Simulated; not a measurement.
# Sb2Nb6, a composed functional: a self-consistent calculation at fixed positions

Program: an electronic-structure code (development build), plane waves with its own PAW datasets. The cell matches entry 1538075 of the Crystallography Open Database, at 0.983 times its volume per atom.

## Input

Lengths are in Å, energies in eV and positions fractional. Keys for the starting density, mixing and convergence are left out.

```yaml
crystal:
  lattice:
    - [5.23378669, 0.0, 0.0]
    - [0.0, 5.23378669, 0.0]
    - [0.0, 0.0, 5.23378669]
  atoms:
    - { symbol: Sb, position: [0.0, 0.0, 0.0] }
    - { symbol: Sb, position: [0.5, 0.5, 0.5] }
    - { symbol: Nb, position: [0.25, 0.0, 0.5] }
    - { symbol: Nb, position: [0.5, 0.75, 0.0] }
    - { symbol: Nb, position: [0.75, 0.0, 0.5] }
    - { symbol: Nb, position: [0.5, 0.25, 0.0] }
    - { symbol: Nb, position: [0.0, 0.5, 0.75] }
    - { symbol: Nb, position: [0.0, 0.5, 0.25] }
kpoints:
  mp_grid: { grid: [4, 4, 4], shift: [0.5, 0.5, 0.5] }
magnetization:
  spin_polarized: false
scf:
  occupations: { method: fermi_dirac, width: 0.028 }
  lower_state_search: "off"
hamiltonian:
  pseudopotentials: { kind: paw }
  xc: { exchange: r2scan, correlation: pbe }
basis:
  ecutwfc: 500
```

## Result

- Free energy: -40378.7730 eV per cell, -5047.3466 eV per atom (its zero depends on the PAW datasets)
- Energy extrapolated to zero smearing: -40378.7703 eV per cell
- Valence electrons: 108
- k-points at the start of the run: 4
- Spin: not polarised

Electrons near each atom are the smooth valence density's integral over a sphere (radii in Å: Sb 1.40, Nb 1.40). The spheres may overlap, only waves up to 11 Å⁻¹ are summed, and the values aren't ionic charges.

| Atom | Electrons |
|---|---|
| Sb 1 | 13.46 |
| Sb 2 | 13.46 |
| Nb 3 | 11.51 |
| Nb 4 | 11.51 |
| Nb 5 | 11.51 |
| Nb 6 | 11.51 |
| Nb 7 | 11.51 |
| Nb 8 | 11.51 |

Long-wave Fourier components of the smooth valence density, as its integral over the cell times exp(-iG·r), in electrons:

| h k l | d, Å | Re | Im |
|---|---|---|---|
| 0 1 1 | 3.701 | 3.93 | 0.00 |
| 0 1 -1 | 3.701 | 3.93 | 0.00 |
| 1 0 1 | 3.701 | 3.93 | 0.00 |
| 1 0 -1 | 3.701 | 3.93 | 0.00 |
| 1 1 0 | 3.701 | 3.93 | 0.00 |
| 1 -1 0 | 3.701 | 3.93 | 0.00 |
| 0 0 2 | 2.617 | 27.3 | 0.00 |
| 0 2 0 | 2.617 | 27.3 | 0.00 |
| 2 0 0 | 2.617 | 27.3 | 0.00 |
| 0 1 2 | 2.341 | 19.2 | 0.00 |
| 0 1 -2 | 2.341 | 19.2 | 0.00 |
| 0 2 1 | 2.341 | -19.2 | 0.00 |
| 0 2 -1 | 2.341 | -19.2 | 0.00 |
| 1 0 2 | 2.341 | -19.2 | 0.00 |

This state isn't known to be the ground state.
